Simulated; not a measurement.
# Pd10In6, RPBE: a self-consistent calculation at fixed positions

Program: an electronic-structure code (development build), plane waves with its own PAW datasets. The cell matches entry 1539292 of the Crystallography Open Database, at 0.986 times its volume per atom.

## Input

Lengths are in Å, energies in eV and positions fractional. Keys for the starting density, mixing and convergence are left out.

```yaml
crystal:
  lattice:
    - [10.969109, 0.0, 0.0]
    - [0.0, 5.574139, 0.0]
    - [0.0, 0.0, 4.219424]
  atoms:
    - { symbol: Pd, position: [0.23, 0.09, 0.0] }
    - { symbol: Pd, position: [0.77, 0.91, 0.0] }
    - { symbol: Pd, position: [0.73, 0.41, 0.0] }
    - { symbol: Pd, position: [0.27, 0.59, 0.0] }
    - { symbol: In, position: [0.15, 0.34, 0.5] }
    - { symbol: In, position: [0.85, 0.66, 0.5] }
    - { symbol: In, position: [0.65, 0.16, 0.5] }
    - { symbol: In, position: [0.35, 0.84, 0.5] }
    - { symbol: Pd, position: [0.0, 0.5, 0.0] }
    - { symbol: Pd, position: [0.5, 0.0, 0.0] }
    - { symbol: Pd, position: [0.39, 0.32, 0.5] }
    - { symbol: Pd, position: [0.61, 0.68, 0.5] }
    - { symbol: Pd, position: [0.89, 0.18, 0.5] }
    - { symbol: Pd, position: [0.11, 0.82, 0.5] }
    - { symbol: In, position: [0.0, 0.0, 0.0] }
    - { symbol: In, position: [0.5, 0.5, 0.0] }
kpoints:
  mp_grid: { grid: [2, 3, 4], shift: [0.5, 0.5, 0.0] }
magnetization:
  spin_polarized: false
scf:
  occupations: { method: gaussian, width: 0.0241 }
  lower_state_search: "off"
hamiltonian:
  pseudopotentials: { kind: paw }
  xc: rpbe
basis:
  ecutwfc: 420
```

## Result

- Free energy: -103449.7315 eV per cell, -6465.6082 eV per atom (its zero depends on the PAW datasets)
- Energy extrapolated to zero smearing: -103449.7291 eV per cell
- Valence electrons: 258
- k-points at the start of the run: 6
- Spin: not polarised

Electrons near each atom are the smooth valence density's integral over a sphere (radii in Å: Pd 1.40, In 1.40). The spheres may overlap, only waves up to 11 Å⁻¹ are summed, and the values aren't ionic charges.

| Atom | Electrons |
|---|---|
| Pd 1 | 17.44 |
| Pd 2 | 17.44 |
| Pd 3 | 17.44 |
| Pd 4 | 17.44 |
| In 5 | 11.67 |
| In 6 | 11.67 |
| In 7 | 11.67 |
| In 8 | 11.67 |
| Pd 9 | 17.32 |
| Pd 10 | 17.32 |
| Pd 11 | 17.45 |
| Pd 12 | 17.45 |
| Pd 13 | 17.45 |
| Pd 14 | 17.45 |
| In 15 | 11.84 |
| In 16 | 11.84 |

Long-wave Fourier components of the smooth valence density, as its integral over the cell times exp(-iG·r), in electrons:

| h k l | d, Å | Re | Im |
|---|---|---|---|
| 2 0 0 | 5.485 | -9.44 | 0.00 |
| 1 1 0 | 4.969 | 3.66 | 0.00 |
| 1 -1 0 | 4.969 | 3.66 | 0.00 |
| 0 0 1 | 4.219 | 9.59 | 0.00 |
| 2 1 0 | 3.909 | 12.4 | 0.00 |
| 2 -1 0 | 3.909 | -12.4 | 0.00 |
| 2 0 1 | 3.344 | -6.43 | 0.00 |
| 2 0 -1 | 3.344 | -6.43 | 0.00 |
| 1 1 1 | 3.216 | -9.42 | 0.00 |
| 1 1 -1 | 3.216 | -9.42 | 0.00 |
| 1 -1 1 | 3.216 | -9.42 | 0.00 |
| 1 -1 -1 | 3.216 | -9.42 | 0.00 |
| 3 1 0 | 3.057 | -17.3 | 0.00 |
| 3 -1 0 | 3.057 | -17.3 | 0.00 |

This state isn't known to be the ground state.
